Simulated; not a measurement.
# Sm2Se7P2, r2SCAN: a self-consistent calculation at fixed positions

Program: an electronic-structure code (development build), plane waves with its own PAW datasets. The cell is a crystal's, with a point defect. It was generated, and needn't be a real material.

## Input

Lengths are in Å, energies in eV and positions fractional. Keys for the starting density, mixing and convergence are left out.

```yaml
crystal:
  lattice:
    - [5.946215, 4.025101, 0.119844]
    - [5.733961, -3.707012, 0.077771]
    - [0.104869, -0.029699, -6.657204]
  atoms:
    - { symbol: Sm, position: [0.505857, 0.491866, 0.99748] }
    - { symbol: Se, position: [0.886706, 0.377145, 0.854242] }
    - { symbol: Se, position: [0.62987, 0.113574, 0.150158] }
    - { symbol: Se, position: [0.36593, 0.844677, 0.810336] }
    - { symbol: Se, position: [0.157096, 0.635751, 0.19111] }
    - { symbol: Se, position: [0.387326, 0.340914, 0.70595] }
    - { symbol: Sm, position: [0.994562, 0.001041, 0.99355] }
    - { symbol: P, position: [0.550989, 0.038812, 0.829144] }
    - { symbol: P, position: [0.964524, 0.437847, 0.163295] }
    - { symbol: Se, position: [0.122047, 0.138494, 0.295644] }
    - { symbol: Se, position: [0.858902, 0.878481, 0.694838] }
kpoints:
  mp_grid: { grid: [3, 3, 3], shift: [0.5, 0.5, 0.0] }
magnetization:
  spin_polarized: false
scf:
  occupations: { method: fermi_dirac }
  lower_state_search: standard
hamiltonian:
  pseudopotentials: { kind: paw }
  xc: r2scan
basis:
  ecutwfc: 500
```

## Result

- Free energy: -56376.7850 eV per cell, -5125.1623 eV per atom (its zero depends on the PAW datasets)
- Energy extrapolated to zero smearing: -56376.5695 eV per cell
- Valence electrons: 154
- k-points at the start of the run: 14
- Spin: not polarised

Electrons near each atom are the smooth valence density's integral over a sphere (radii in Å: Sm 1.40, Se 1.40, P 1.39). The spheres may overlap, only waves up to 11 Å⁻¹ are summed, and the values aren't ionic charges.

| Atom | Electrons |
|---|---|
| Sm 1 | 14.11 |
| Se 2 | 15.33 |
| Se 3 | 15.25 |
| Se 4 | 15.32 |
| Se 5 | 15.26 |
| Se 6 | 15.34 |
| Sm 7 | 14.20 |
| P 8 | 5.10 |
| P 9 | 4.93 |
| Se 10 | 15.30 |
| Se 11 | 15.19 |

Long-wave Fourier components of the smooth valence density, as its integral over the cell times exp(-iG·r), in electrons:

| h k l | d, Å | Re | Im |
|---|---|---|---|
| 0 0 1 | 6.658 | 46.4 | 14.3 |
| 1 0 0 | 6.609 | 8.30 | -8.09 |
| 0 1 0 | 6.284 | 11.3 | -13.2 |
| 1 1 0 | 5.834 | 21.5 | 14.5 |
| 1 0 -1 | 4.710 | 8.40 | 22.3 |
| 1 0 1 | 4.671 | -13.3 | -9.38 |
| 0 1 1 | 4.587 | -12.7 | -3.36 |
| 0 1 -1 | 4.553 | 4.43 | -0.45 |
| 1 1 -1 | 4.390 | 18.9 | -2.33 |
| 1 1 1 | 4.386 | 27.7 | -6.24 |
| 1 -1 0 | 3.862 | 3.49 | 4.67 |
| 2 1 0 | 3.553 | -10.5 | -20.9 |
| 1 2 0 | 3.400 | -7.42 | 7.82 |
| 1 -1 -1 | 3.354 | -19.2 | -9.21 |

This state isn't known to be the ground state.
